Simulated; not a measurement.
# GaSc4Se8, PBE: a self-consistent calculation at fixed positions

Program: an electronic-structure code (development build), plane waves with its own PAW datasets. The cell is a known structure type with other elements put in, then strained and with its atoms displaced. It was generated, and needn't be a real material.

## Input

Lengths are in Å, energies in eV and positions fractional. Keys for the starting density, mixing and convergence are left out.

```yaml
crystal:
  lattice:
    - [-0.013605, 5.35247, 5.305575]
    - [5.318582, -0.01033, 5.3023]
    - [5.305437, 5.336049, 0.002816]
  atoms:
    - { symbol: Ga, position: [0.007177, 0.003332, 0.979727] }
    - { symbol: Sc, position: [0.581634, 0.628497, 0.60181] }
    - { symbol: Sc, position: [0.190077, 0.58619, 0.602228] }
    - { symbol: Sc, position: [0.596503, 0.596162, 0.188875] }
    - { symbol: Sc, position: [0.614203, 0.182405, 0.58337] }
    - { symbol: Se, position: [0.365511, 0.348646, 0.368758] }
    - { symbol: Se, position: [0.944447, 0.387227, 0.308056] }
    - { symbol: Se, position: [0.346565, 0.380695, 0.892385] }
    - { symbol: Se, position: [0.345131, 0.926423, 0.351856] }
    - { symbol: Se, position: [0.86935, 0.864009, 0.877107] }
    - { symbol: Se, position: [0.402812, 0.882559, 0.858273] }
    - { symbol: Se, position: [0.8859, 0.870865, 0.410629] }
    - { symbol: Se, position: [0.86197, 0.390467, 0.87307] }
kpoints:
  mp_grid: { grid: [3, 3, 3], shift: [0.5, 0.5, 0.5] }
magnetization:
  spin_polarized: false
scf:
  occupations: { method: fermi_dirac }
  lower_state_search: "off"
hamiltonian:
  pseudopotentials: { kind: paw }
  xc: pbe
basis:
  ecutwfc: 420
```

## Result

- Free energy: -56093.5241 eV per cell, -4314.8865 eV per atom (its zero depends on the PAW datasets)
- Energy extrapolated to zero smearing: -56093.4385 eV per cell
- Valence electrons: 185
- k-points at the start of the run: 14
- Spin: not polarised

Electrons near each atom are the smooth valence density's integral over a sphere (radii in Å: Ga 1.40, Sc 1.40, Se 1.40). The spheres may overlap, only waves up to 11 Å⁻¹ are summed, and the values aren't ionic charges.

| Atom | Electrons |
|---|---|
| Ga 1 | 12.08 |
| Sc 2 | 9.51 |
| Sc 3 | 9.74 |
| Sc 4 | 9.61 |
| Sc 5 | 9.61 |
| Se 6 | 15.15 |
| Se 7 | 14.93 |
| Se 8 | 15.14 |
| Se 9 | 15.02 |
| Se 10 | 15.03 |
| Se 11 | 15.08 |
| Se 12 | 15.05 |
| Se 13 | 15.07 |

Long-wave Fourier components of the smooth valence density, as its integral over the cell times exp(-iG·r), in electrons:

| h k l | d, Å | Re | Im |
|---|---|---|---|
| 1 0 0 | 6.160 | -1.88 | -0.13 |
| 0 1 0 | 6.155 | -4.67 | 5.41 |
| 1 1 1 | 6.139 | -7.61 | -10.7 |
| 0 0 1 | 6.135 | -3.00 | 5.88 |
| 1 0 1 | 5.349 | 10.2 | 1.47 |
| 0 1 1 | 5.319 | 0.92 | 1.12 |
| 1 1 0 | 5.303 | 2.58 | 1.34 |
| 1 -1 0 | 3.781 | 14.0 | 0.78 |
| 2 1 1 | 3.768 | 13.8 | 6.25 |
| 0 1 -1 | 3.764 | 12.3 | -3.95 |
| 1 1 2 | 3.762 | 12.5 | 11.8 |
| 1 0 -1 | 3.755 | 17.1 | 7.25 |
| 1 2 1 | 3.755 | 11.9 | -5.94 |
| 2 0 1 | 3.227 | 9.26 | 8.17 |

This state isn't known to be the ground state.
